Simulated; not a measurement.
# TmS2Rb, r2SCAN0: a self-consistent calculation at fixed positions

Program: an electronic-structure code (development build), plane waves with its own PAW datasets. The cell is a known structure type with other elements put in, at an estimated volume. It was generated, and needn't be a real material.

## Input

Lengths are in Å, energies in eV and positions fractional. Keys for the starting density, mixing and convergence are left out.

```yaml
crystal:
  lattice:
    - [2.043418, 3.539301, 0.0]
    - [-2.043418, 3.539301, 0.0]
    - [0.0, -2.359534, 7.678752]
  atoms:
    - { symbol: Tm, position: [0.5, 0.5, 0.5] }
    - { symbol: S, position: [0.2312, 0.2312, 0.6936] }
    - { symbol: S, position: [0.7688, 0.7688, 0.3064] }
    - { symbol: Rb, position: [0.0, 0.0, 0.0] }
kpoints:
  mp_grid: { grid: [3, 3, 1], shift: [0, 0, 0] }
magnetization:
  spin_polarized: false
scf:
  occupations: { method: fermi_dirac }
hamiltonian:
  pseudopotentials: { kind: paw }
  xc: r2scan0
basis:
  ecutwfc: 500
```

## Result

The hybrid ran on the mesh above. Its free energy and density were then corrected to a 5×5×3 mesh, by adding the change that an r2SCAN run showed between the two meshes.

- Free energy: -18013.0729 eV per cell, -4503.2682 eV per atom (its zero depends on the PAW datasets)
- Valence electrons: 44
- k-points at the start of the run: 4
- Spin: not polarised

Electrons near each atom are the smooth valence density's integral over a sphere (radii in Å: Tm 1.40, S 1.32, Rb 1.40). The spheres may overlap, only waves up to 11 Å⁻¹ are summed, and the values aren't ionic charges.

| Atom | Electrons |
|---|---|
| Tm 1 | 20.54 |
| S 2 | 5.39 |
| S 3 | 5.39 |
| Rb 4 | 7.46 |

Long-wave Fourier components of the smooth valence density, as its integral over the cell times exp(-iG·r), in electrons:

| h k l | d, Å | Re | Im |
|---|---|---|---|
| 0 0 1 | 7.679 | -17.3 | 0.00 |
| 0 0 2 | 3.839 | 17.1 | 0.00 |
| 1 0 0 | 3.498 | -11.0 | 0.00 |
| 0 1 0 | 3.498 | -11.0 | 0.00 |
| 1 1 -1 | 3.498 | -11.0 | 0.00 |
| 1 0 -1 | 3.383 | 15.0 | 0.00 |
| 0 1 -1 | 3.383 | 15.0 | 0.00 |
| 1 1 0 | 3.383 | 15.0 | 0.00 |
| 0 1 1 | 3.015 | 24.7 | 0.00 |
| 1 0 1 | 3.015 | 24.7 | 0.00 |
| 1 1 -2 | 3.015 | 24.7 | 0.00 |
| 0 1 -2 | 2.807 | -8.52 | 0.00 |
| 1 0 -2 | 2.807 | -8.52 | 0.00 |
| 1 1 1 | 2.807 | -8.52 | 0.00 |

A later search on this cell and these settings reached a state 57 meV per atom lower, so the state above isn't the ground state.
